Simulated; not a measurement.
# Ni3As3Tb3, a composed functional: a self-consistent calculation at fixed positions

Program: an electronic-structure code (development build), plane waves with its own PAW datasets. The cell is a known structure type with other elements put in, then strained and with its atoms displaced. It was generated, and needn't be a real material.

## Input

Lengths are in Å, energies in eV and positions fractional. Keys for the starting density, mixing and convergence are left out.

```yaml
crystal:
  lattice:
    - [7.230624, 0.189425, 0.064741]
    - [-3.451265, 6.313606, -0.02779]
    - [0.0373, 0.003047, 4.12766]
  atoms:
    - { symbol: Ni, position: [0.017217, 0.056007, 0.495908] }
    - { symbol: As, position: [0.255049, 0.001764, 0.09869] }
    - { symbol: As, position: [0.774821, 0.769882, 0.062071] }
    - { symbol: As, position: [0.921288, 0.253014, 0.020699] }
    - { symbol: Ni, position: [0.371826, 0.727344, 0.019391] }
    - { symbol: Ni, position: [0.656582, 0.348576, 0.933521] }
    - { symbol: Tb, position: [0.574849, 0.981694, 0.513416] }
    - { symbol: Tb, position: [0.406476, 0.416627, 0.583806] }
    - { symbol: Tb, position: [0.944971, 0.478566, 0.467974] }
kpoints:
  mp_grid: { grid: [3, 3, 4], shift: [0.5, 0.5, 0.5] }
magnetization:
  spin_polarized: false
scf:
  occupations: { method: fermi_dirac, width: 0.0449 }
hamiltonian:
  pseudopotentials: { kind: paw }
  xc: { exchange: r2scan, correlation: pbe }
basis:
  ecutwfc: 500
```

## Result

- Free energy: -61979.1289 eV per cell, -6886.5699 eV per atom (its zero depends on the PAW datasets)
- Energy extrapolated to zero smearing: -61979.0988 eV per cell
- Valence electrons: 156
- k-points at the start of the run: 18
- Spin: not polarised

Electrons near each atom are the smooth valence density's integral over a sphere (radii in Å: Ni 1.38, As 1.40, Tb 1.40). The spheres may overlap, only waves up to 11 Å⁻¹ are summed, and the values aren't ionic charges.

| Atom | Electrons |
|---|---|
| Ni 1 | 17.35 |
| As 2 | 14.02 |
| As 3 | 13.89 |
| As 4 | 14.41 |
| Ni 5 | 17.52 |
| Ni 6 | 17.74 |
| Tb 7 | 16.81 |
| Tb 8 | 16.75 |
| Tb 9 | 16.98 |

Long-wave Fourier components of the smooth valence density, as its integral over the cell times exp(-iG·r), in electrons:

| h k l | d, Å | Re | Im |
|---|---|---|---|
| 1 0 0 | 6.435 | -3.63 | 10.4 |
| 0 1 0 | 6.402 | 4.34 | -11.7 |
| 1 -1 0 | 6.156 | -6.87 | 6.09 |
| 0 0 1 | 4.127 | 6.57 | -3.57 |
| 1 1 0 | 3.760 | 15.7 | -24.1 |
| 2 -1 0 | 3.611 | 9.92 | -4.87 |
| 1 -2 0 | 3.594 | 21.9 | 6.34 |
| 1 0 1 | 3.500 | -16.1 | -8.32 |
| 0 1 1 | 3.470 | 7.66 | 1.00 |
| 0 1 -1 | 3.468 | -15.9 | 25.8 |
| 1 -1 1 | 3.452 | -11.0 | -6.07 |
| 1 0 -1 | 3.449 | -8.20 | 17.4 |
| 1 -1 -1 | 3.405 | -11.6 | -12.6 |
| 2 0 0 | 3.217 | 14.2 | 19.9 |

This state isn't known to be the ground state.
